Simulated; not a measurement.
# Rb2Y2Ge2Se6, r2SCAN: a self-consistent calculation at fixed positions

Program: an electronic-structure code (development build), plane waves with its own PAW datasets. The cell is a known structure type with other elements put in, at an estimated volume. It was generated, and needn't be a real material.

## Input

Lengths are in Å, energies in eV and positions fractional. Keys for the starting density, mixing and convergence are left out.

```yaml
crystal:
  lattice:
    - [4.161966, 0.0, 0.0]
    - [2.080983, -7.766496, 0.0]
    - [0.0, 0.0, -10.863864]
  atoms:
    - { symbol: Rb, position: [0.74239, 0.51522, 0.75] }
    - { symbol: Rb, position: [0.25761, 0.48478, 0.25] }
    - { symbol: "Y", position: [0.0, 0.0, 0.0] }
    - { symbol: "Y", position: [0.0, 0.0, 0.5] }
    - { symbol: Ge, position: [0.45766, 0.08468, 0.75] }
    - { symbol: Ge, position: [0.54234, 0.91532, 0.25] }
    - { symbol: Se, position: [0.37962, 0.24076, 0.95493] }
    - { symbol: Se, position: [0.62038, 0.75924, 0.45493] }
    - { symbol: Se, position: [0.62038, 0.75924, 0.04507] }
    - { symbol: Se, position: [0.37962, 0.24076, 0.54507] }
    - { symbol: Se, position: [0.05921, 0.88158, 0.75] }
    - { symbol: Se, position: [0.94079, 0.11842, 0.25] }
kpoints:
  mp_grid: { grid: [5, 3, 2], shift: [0.0, 0.0, 0.5] }
magnetization:
  spin_polarized: false
scf:
  occupations: { method: cold, width: 0.0946 }
  lower_state_search: "off"
hamiltonian:
  pseudopotentials: { kind: paw }
  xc: r2scan
basis:
  ecutwfc: 500
```

## Result

- Free energy: -55764.5733 eV per cell, -4647.0478 eV per atom (its zero depends on the PAW datasets)
- Energy extrapolated to zero smearing: -55764.5733 eV per cell
- Valence electrons: 164
- k-points at the start of the run: 8
- Spin: not polarised

Electrons near each atom are the smooth valence density's integral over a sphere (radii in Å: Rb 1.40, Y 1.40, Ge 1.40, Se 1.40). The spheres may overlap, only waves up to 11 Å⁻¹ are summed, and the values aren't ionic charges.

| Atom | Electrons |
|---|---|
| Rb 1 | 7.43 |
| Rb 2 | 7.43 |
| Y 3 | 8.78 |
| Y 4 | 8.78 |
| Ge 5 | 12.88 |
| Ge 6 | 12.88 |
| Se 7 | 15.13 |
| Se 8 | 15.13 |
| Se 9 | 15.13 |
| Se 10 | 15.13 |
| Se 11 | 15.15 |
| Se 12 | 15.15 |

Long-wave Fourier components of the smooth valence density, as its integral over the cell times exp(-iG·r), in electrons:

| h k l | d, Å | Re | Im |
|---|---|---|---|
| 0 1 0 | 7.766 | 51.6 | 0.00 |
| 0 1 1 | 6.318 | 7.91 | 0.00 |
| 0 1 -1 | 6.318 | -7.91 | 0.00 |
| 0 0 2 | 5.432 | -1.53 | 0.00 |
| 0 1 2 | 4.451 | -10.1 | 0.00 |
| 0 1 -2 | 4.451 | -10.1 | 0.00 |
| 1 0 0 | 4.020 | -21.8 | 0.00 |
| 1 1 0 | 4.020 | -21.8 | 0.00 |
| 0 2 0 | 3.883 | -13.5 | 0.00 |
| 1 0 1 | 3.770 | 13.6 | 0.00 |
| 1 0 -1 | 3.770 | -13.6 | 0.00 |
| 1 1 1 | 3.770 | -13.6 | 0.00 |
| 1 1 -1 | 3.770 | 13.6 | 0.00 |
| 0 2 1 | 3.657 | -2.34 | 0.00 |

This state isn't known to be the ground state.
